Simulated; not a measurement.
# CaF6Ti, a composed functional: a self-consistent calculation at fixed positions

Program: an electronic-structure code (development build), plane waves with its own PAW datasets. The cell is a slab in vacuum. It was generated, and needn't be a real material.

## Input

Lengths are in Å, energies in eV and positions fractional. Keys for the starting density, mixing and convergence are left out.

```yaml
crystal:
  lattice:
    - [5.794266, 0.0, 0.0]
    - [-0.083768, -5.637323, 0.0]
    - [0.0, 0.0, 16.733701]
  atoms:
    - { symbol: Ca, position: [0.84471, 0.138187, 0.179498] }
    - { symbol: F, position: [0.83237, 0.131508, 0.048839] }
    - { symbol: F, position: [0.572399, 0.880186, 0.177022] }
    - { symbol: F, position: [0.587514, 0.379494, 0.162485] }
    - { symbol: F, position: [0.424214, 0.614441, 0.06385] }
    - { symbol: F, position: [0.176392, 0.878739, 0.188282] }
    - { symbol: F, position: [0.155903, 0.36129, 0.186955] }
    - { symbol: Ti, position: [0.37521, 0.635943, 0.17709] }
kpoints:
  mp_grid: { grid: [3, 3, 1], shift: [0.0, 0.0, 0.0] }
magnetization:
  spin_polarized: false
scf:
  occupations: { method: fermi_dirac, width: 0.0338 }
  lower_state_search: "off"
hamiltonian:
  pseudopotentials: { kind: paw }
  xc: { exchange: { b88: 0.86, slater: 0.14 }, correlation: lda }
basis:
  ecutwfc: 420
```

## Result

- Free energy: -9252.2689 eV per cell, -1156.5336 eV per atom (its zero depends on the PAW datasets)
- Energy extrapolated to zero smearing: -9252.2682 eV per cell
- Valence electrons: 64
- k-points at the start of the run: 5
- Spin: not polarised

Electrons near each atom are the smooth valence density's integral over a sphere (radii in Å: Ca 1.40, F 0.96, Ti 1.40). The spheres may overlap, only waves up to 11 Å⁻¹ are summed, and the values aren't ionic charges.

| Atom | Electrons |
|---|---|
| Ca 1 | 8.74 |
| F 2 | 6.61 |
| F 3 | 6.79 |
| F 4 | 6.75 |
| F 5 | 6.59 |
| F 6 | 6.74 |
| F 7 | 6.72 |
| Ti 8 | 12.02 |

Long-wave Fourier components of the smooth valence density, as its integral over the cell times exp(-iG·r), in electrons:

| h k l | d, Å | Re | Im |
|---|---|---|---|
| 0 0 1 | 16.734 | 34.8 | -48.8 |
| 0 0 2 | 8.367 | -18.3 | -45.6 |
| 1 0 0 | 5.794 | -9.89 | -2.53 |
| 0 1 0 | 5.637 | -1.05 | -0.03 |
| 0 0 3 | 5.578 | -36.1 | -1.91 |
| 1 0 1 | 5.475 | -11.0 | 8.73 |
| 1 0 -1 | 5.475 | -1.68 | -5.99 |
| 0 1 1 | 5.342 | -0.10 | 0.14 |
| 0 1 -1 | 5.342 | -1.92 | -1.66 |
| 1 0 2 | 4.763 | -0.34 | 16.4 |
| 1 0 -2 | 4.763 | 3.17 | -1.71 |
| 0 1 2 | 4.675 | 0.20 | 0.17 |
| 0 1 -2 | 4.675 | -0.65 | -4.04 |
| 0 0 4 | 4.183 | -6.87 | 26.8 |

This state isn't known to be the ground state.
